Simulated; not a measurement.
# Rb2Ag4Se4S, PBE: a self-consistent calculation at fixed positions

Program: an electronic-structure code (development build), plane waves with its own PAW datasets. The cell is a crystal's, with a point defect. It was generated, and needn't be a real material.

## Input

Lengths are in Å, energies in eV and positions fractional. Keys for the starting density, mixing and convergence are left out.

```yaml
crystal:
  lattice:
    - [6.95144, 4.144223, 0.289794]
    - [-2.381535, 4.255747, -0.020559]
    - [4.921011, 0.05225, 8.20447]
  atoms:
    - { symbol: Rb, position: [0.013128, 0.994299, 0.011909] }
    - { symbol: Rb, position: [0.502346, 0.469858, 0.990937] }
    - { symbol: Ag, position: [0.34591, 0.3246, 0.63223] }
    - { symbol: Ag, position: [0.836122, 0.808806, 0.625335] }
    - { symbol: Ag, position: [0.134287, 0.195412, 0.382022] }
    - { symbol: Ag, position: [0.658322, 0.692696, 0.370346] }
    - { symbol: Se, position: [0.046001, 0.622236, 0.269035] }
    - { symbol: Se, position: [0.555818, 0.117926, 0.265423] }
    - { symbol: Se, position: [0.466549, 0.894591, 0.752999] }
    - { symbol: Se, position: [0.927151, 0.349042, 0.768517] }
    - { symbol: S, position: [0.222133, 0.744511, 0.509613] }
kpoints:
  mp_grid: { grid: [3, 4, 3], shift: [0.5, 0.0, 0.0] }
magnetization:
  spin_polarized: true
scf:
  occupations: { method: fermi_dirac }
hamiltonian:
  pseudopotentials: { kind: paw }
  xc: pbe
total_charge: 1
basis:
  ecutwfc: 420
```

## Result

- Free energy: -59683.3228 eV per cell, -5425.7566 eV per atom (its zero depends on the PAW datasets)
- Energy extrapolated to zero smearing: -59683.1695 eV per cell
- Valence electrons: 163
- k-points at the start of the run: 19
- Spin: collinear, with every site's spin moment under 0.01 μB

Electrons near each atom are the smooth valence density's integral over a sphere (radii in Å: Rb 1.40, Ag 1.40, Se 1.40, S 1.32). The spheres may overlap, only waves up to 11 Å⁻¹ are summed, and the values aren't ionic charges.

| Atom | Electrons |
|---|---|
| Rb 1 | 7.46 |
| Rb 2 | 7.48 |
| Ag 3 | 17.75 |
| Ag 4 | 17.85 |
| Ag 5 | 17.78 |
| Ag 6 | 17.79 |
| Se 7 | 14.79 |
| Se 8 | 14.74 |
| Se 9 | 14.81 |
| Se 10 | 14.72 |
| S 11 | 4.85 |

Long-wave Fourier components of the smooth valence density, as its integral over the cell times exp(-iG·r), in electrons:

| h k l | d, Å | Re | Im |
|---|---|---|---|
| 0 0 1 | 8.034 | -40.8 | 1.07 |
| 1 0 1 | 7.427 | -2.14 | -0.34 |
| 1 0 0 | 7.021 | 1.08 | 0.97 |
| 0 1 -1 | 4.678 | -2.92 | -7.51 |
| 0 1 0 | 4.652 | 1.30 | 1.35 |
| 1 0 2 | 4.615 | 1.43 | -5.09 |
| 1 0 -1 | 4.326 | -1.02 | 6.68 |
| 1 1 0 | 4.226 | -40.3 | 1.37 |
| 1 -1 1 | 4.123 | -37.7 | -1.15 |
| 2 0 1 | 4.038 | -42.2 | 0.17 |
| 0 0 2 | 4.017 | -36.1 | 8.20 |
| 1 1 1 | 3.784 | 38.5 | -1.90 |
| 1 -1 2 | 3.736 | 37.1 | -11.1 |
| 2 0 2 | 3.713 | 23.9 | 6.83 |

This state isn't known to be the ground state.
